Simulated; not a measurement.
# Li2Gd2F8, a composed functional: a self-consistent calculation at fixed positions

Program: an electronic-structure code (development build), plane waves with its own PAW datasets. The cell is a known structure type with other elements put in, then strained and with its atoms displaced. It was generated, and needn't be a real material.

## Input

Lengths are in Å, energies in eV and positions fractional. Keys for the starting density, mixing and convergence are left out.

```yaml
crystal:
  lattice:
    - [0.061809, 5.176072, -0.032933]
    - [5.219551, 0.061809, -0.048456]
    - [2.690651, 2.652903, -5.450167]
  atoms:
    - { symbol: Li, position: [0.385316, 0.134297, 0.737721] }
    - { symbol: Li, position: [0.640391, 0.894252, 0.243038] }
    - { symbol: Gd, position: [0.890259, 0.619185, 0.740232] }
    - { symbol: Gd, position: [0.107533, 0.365548, 0.257576] }
    - { symbol: F, position: [0.869125, 0.65761, 0.080832] }
    - { symbol: F, position: [0.18168, 0.033866, 0.574109] }
    - { symbol: F, position: [0.541002, 0.261271, 0.080322] }
    - { symbol: F, position: [0.742883, 0.367133, 0.581169] }
    - { symbol: F, position: [0.103622, 0.320163, 0.927389] }
    - { symbol: F, position: [0.833714, 0.967574, 0.414513] }
    - { symbol: F, position: [0.462554, 0.768806, 0.895881] }
    - { symbol: F, position: [0.247583, 0.633942, 0.416361] }
kpoints:
  mp_grid: { grid: [4, 4, 4], shift: [0.5, 0.0, 0.5] }
magnetization:
  spin_polarized: false
scf:
  occupations: { method: gaussian, width: 0.0104 }
  lower_state_search: "off"
hamiltonian:
  pseudopotentials: { kind: paw }
  xc:
    exchange: { pbe: { weight: 1.0, kappa: 1.268, mu: 0.1993 } }
    correlation: pbesol
basis:
  ecutwfc: 420
```

## Result

- Free energy: -25544.4983 eV per cell, -2128.7082 eV per atom (its zero depends on the PAW datasets)
- Energy extrapolated to zero smearing: -25544.4960 eV per cell
- Valence electrons: 98
- k-points at the start of the run: 32
- Spin: not polarised

Electrons near each atom are the smooth valence density's integral over a sphere (radii in Å: Li 1.40, Gd 1.40, F 0.96). The spheres may overlap, only waves up to 11 Å⁻¹ are summed, and the values aren't ionic charges.

| Atom | Electrons |
|---|---|
| Li 1 | 3.53 |
| Li 2 | 3.22 |
| Gd 3 | 15.98 |
| Gd 4 | 15.96 |
| F 5 | 6.76 |
| F 6 | 6.76 |
| F 7 | 6.76 |
| F 8 | 6.77 |
| F 9 | 6.77 |
| F 10 | 6.78 |
| F 11 | 6.74 |
| F 12 | 6.76 |

Long-wave Fourier components of the smooth valence density, as its integral over the cell times exp(-iG·r), in electrons:

| h k l | d, Å | Re | Im |
|---|---|---|---|
| 0 0 1 | 5.409 | -1.96 | 0.03 |
| 0 1 1 | 4.734 | -20.4 | -1.20 |
| 1 0 1 | 4.691 | -17.5 | -0.38 |
| 0 1 0 | 4.666 | -17.9 | -1.68 |
| 1 0 0 | 4.646 | 20.9 | 1.05 |
| 1 1 1 | 3.718 | -2.00 | -1.68 |
| 1 -1 0 | 3.632 | -4.01 | -0.78 |
| 1 1 2 | 3.096 | 23.6 | 1.23 |
| 1 1 0 | 3.033 | -21.3 | -2.37 |
| 1 -1 -1 | 3.021 | -20.9 | 2.44 |
| 1 -1 1 | 3.009 | 22.4 | -1.30 |
| 0 1 2 | 2.992 | 1.23 | 0.59 |
| 1 0 2 | 2.976 | 0.69 | 0.20 |
| 1 0 -1 | 2.941 | -0.56 | 2.58 |

This state isn't known to be the ground state.
